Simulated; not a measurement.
# Ca2Ni4, HSE06: a self-consistent calculation at fixed positions

Program: an electronic-structure code (development build), plane waves with its own PAW datasets. The cell is a known structure type with other elements put in, at an estimated volume. It was generated, and needn't be a real material.

## Input

Lengths are in Å, energies in eV and positions fractional. Keys for the starting density, mixing and convergence are left out.

```yaml
crystal:
  lattice:
    - [0.0, 3.81683799, 3.81683799]
    - [3.81683799, 0.0, 3.81683799]
    - [3.81683799, 3.81683799, 0.0]
  atoms:
    - { symbol: Ca, position: [0.125, 0.125, 0.125] }
    - { symbol: Ca, position: [0.875, 0.875, 0.875] }
    - { symbol: Ni, position: [0.5, 0.5, 0.5], spin: 2.0 }
    - { symbol: Ni, position: [0.0, 0.5, 0.5], spin: -2.0 }
    - { symbol: Ni, position: [0.5, 0.5, 0.0], spin: 2.0 }
    - { symbol: Ni, position: [0.5, 0.0, 0.5], spin: -2.0 }
kpoints:
  mp_grid: { grid: [4, 4, 4], shift: [0, 0, 0] }
magnetization:
  spin_polarized: true
scf:
  occupations: { method: fermi_dirac }
hamiltonian:
  pseudopotentials: { kind: paw }
  xc: hse06
basis:
  ecutwfc: 420
```

## Result

- Free energy: -26986.5008 eV per cell, -4497.7501 eV per atom (its zero depends on the PAW datasets)
- Energy extrapolated to zero smearing: -26986.4650 eV per cell
- Valence electrons: 92
- k-points at the start of the run: 18
- Spin: collinear
- Total spin moment of the cell: about 0.0 μB

Electrons near each atom are the smooth valence density's integral over a sphere (radii in Å: Ca 1.40, Ni 1.38). The spheres may overlap, only waves up to 11 Å⁻¹ are summed, and the values aren't ionic charges. The spin moments are the program's own, from other spheres that don't overlap.

| Atom | Electrons | Spin moment, μB |
|---|---|---|
| Ca 1 | 8.54 | 0.00 |
| Ca 2 | 8.54 | 0.00 |
| Ni 3 | 17.38 | 0.89 |
| Ni 4 | 17.38 | -0.89 |
| Ni 5 | 17.38 | 0.89 |
| Ni 6 | 17.38 | -0.89 |

Long-wave Fourier components of the smooth valence density, as its integral over the cell times exp(-iG·r), in electrons:

| h k l | d, Å | Re | Im |
|---|---|---|---|
| 0 0 1 | 4.407 | -21.1 | 0.00 |
| 0 1 0 | 4.407 | -21.1 | 0.00 |
| 1 0 0 | 4.407 | -21.1 | 0.00 |
| 1 1 1 | 4.407 | 21.1 | 0.00 |
| 0 1 -1 | 2.699 | 9.97 | 0.00 |
| 1 0 -1 | 2.699 | 9.97 | 0.00 |
| 1 1 2 | 2.699 | -10.2 | 0.00 |
| 1 2 1 | 2.699 | -9.97 | 0.00 |
| 1 -1 0 | 2.699 | 10.2 | 0.00 |
| 2 1 1 | 2.699 | -9.97 | 0.00 |
| 0 1 2 | 2.302 | -29.5 | 0.00 |
| 0 2 1 | 2.302 | -29.5 | 0.00 |
| 1 0 2 | 2.302 | -29.5 | 0.00 |
| 1 1 -1 | 2.302 | 29.6 | 0.00 |

This state isn't known to be the ground state.
